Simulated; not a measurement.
# Zn2AgPd, LDA: a self-consistent calculation at fixed positions

Program: an electronic-structure code (development build), plane waves with its own PAW datasets. The cell is a known structure type with other elements put in, then strained and with its atoms displaced. It was generated, and needn't be a real material.

## Input

Lengths are in Å, energies in eV and positions fractional. Keys for the starting density, mixing and convergence are left out.

```yaml
crystal:
  lattice:
    - [-0.005883, 3.040063, 3.142295]
    - [2.964515, 0.021235, 3.115176]
    - [2.948621, 2.99705, 0.03713]
  atoms:
    - { symbol: Zn, position: [0.173679, 0.258875, 0.277575] }
    - { symbol: Zn, position: [0.766835, 0.70585, 0.786782] }
    - { symbol: Ag, position: [0.967694, 0.043425, 0.957867] }
    - { symbol: Pd, position: [0.440723, 0.560356, 0.442987] }
kpoints:
  mp_grid: { grid: [5, 5, 5], shift: [0.5, 0.0, 0.5] }
magnetization:
  spin_polarized: false
scf:
  occupations: { method: fermi_dirac }
  lower_state_search: "off"
hamiltonian:
  pseudopotentials: { kind: paw }
  xc: lda
basis:
  ecutwfc: 420
```

## Result

- Free energy: -20795.6243 eV per cell, -5198.9061 eV per atom (its zero depends on the PAW datasets)
- Energy extrapolated to zero smearing: -20795.6047 eV per cell
- Valence electrons: 61
- k-points at the start of the run: 63
- Spin: not polarised

Electrons near each atom are the smooth valence density's integral over a sphere (radii in Å: Zn 1.40, Ag 1.40, Pd 1.40). The spheres may overlap, only waves up to 11 Å⁻¹ are summed, and the values aren't ionic charges.

| Atom | Electrons |
|---|---|
| Zn 1 | 11.70 |
| Zn 2 | 11.84 |
| Ag 3 | 18.42 |
| Pd 4 | 17.55 |

Long-wave Fourier components of the smooth valence density, as its integral over the cell times exp(-iG·r), in electrons:

| h k l | d, Å | Re | Im |
|---|---|---|---|
| 1 0 0 | 3.520 | 6.73 | -0.96 |
| 1 1 1 | 3.510 | -1.35 | -2.06 |
| 0 1 0 | 3.480 | -1.67 | 0.72 |
| 0 0 1 | 3.455 | 1.78 | -1.02 |
| 1 1 0 | 3.110 | 8.57 | -6.04 |
| 1 0 1 | 3.007 | 3.91 | 13.8 |
| 0 1 1 | 2.959 | 7.49 | 1.18 |
| 2 1 1 | 2.185 | 26.6 | 12.5 |
| 1 2 1 | 2.147 | 30.4 | 1.82 |
| 1 0 -1 | 2.140 | 29.1 | 4.48 |
| 0 1 -1 | 2.139 | 26.3 | -6.03 |
| 1 -1 0 | 2.117 | 25.7 | 10.5 |
| 1 1 2 | 2.102 | 26.9 | 7.70 |
| 2 2 1 | 1.872 | 4.33 | -0.01 |

This state isn't known to be the ground state.
